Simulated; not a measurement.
# SnPd, LDA: a self-consistent calculation at fixed positions

Program: an electronic-structure code (development build), plane waves with its own PAW datasets. The cell is a crystal's, with a point defect. It was generated, and needn't be a real material.

## Input

Lengths are in Å, energies in eV and positions fractional. Keys for the starting density, mixing and convergence are left out.

```yaml
crystal:
  lattice:
    - [-0.025325, 3.154994, 3.151883]
    - [3.140621, -0.014767, 3.141326]
    - [3.147408, 3.151222, -0.021554]
  atoms:
    - { symbol: Sn, position: [0.494178, 0.495718, 0.521112] }
    - { symbol: Pd, position: [0.210541, 0.295422, 0.23014] }
kpoints:
  mp_grid: { grid: [5, 5, 5], shift: [0.0, 0.5, 0.0] }
magnetization:
  spin_polarized: false
scf:
  occupations: { method: fermi_dirac }
  lower_state_search: "off"
hamiltonian:
  pseudopotentials: { kind: paw }
  xc: lda
basis:
  ecutwfc: 420
```

## Result

- Free energy: -12723.4812 eV per cell, -6361.7406 eV per atom (its zero depends on the PAW datasets)
- Energy extrapolated to zero smearing: -12723.4597 eV per cell
- Valence electrons: 32
- k-points at the start of the run: 63
- Spin: not polarised

Electrons near each atom are the smooth valence density's integral over a sphere (radii in Å: Sn 1.40, Pd 1.40). The spheres may overlap, only waves up to 11 Å⁻¹ are summed, and the values aren't ionic charges.

| Atom | Electrons |
|---|---|
| Sn 1 | 12.17 |
| Pd 2 | 17.21 |

Long-wave Fourier components of the smooth valence density, as its integral over the cell times exp(-iG·r), in electrons:

| h k l | d, Å | Re | Im |
|---|---|---|---|
| 1 0 0 | 3.662 | -6.09 | -13.2 |
| 0 0 1 | 3.656 | -7.61 | -12.0 |
| 0 1 0 | 3.646 | -13.1 | -13.0 |
| 1 1 1 | 3.623 | -10.5 | 13.8 |
| 1 0 1 | 3.160 | -2.84 | -5.23 |
| 1 1 0 | 3.157 | -3.64 | 0.99 |
| 0 1 1 | 3.156 | -3.52 | 1.04 |
| 1 0 -1 | 2.244 | 14.5 | 2.08 |
| 1 -1 0 | 2.240 | 13.5 | 4.45 |
| 0 1 -1 | 2.238 | 13.9 | -2.48 |
| 2 1 1 | 2.230 | 14.1 | 2.63 |
| 1 1 2 | 2.227 | 14.3 | 0.60 |
| 1 2 1 | 2.221 | 14.4 | -1.94 |
| 1 -1 -1 | 1.911 | -7.56 | 5.63 |

This state isn't known to be the ground state.
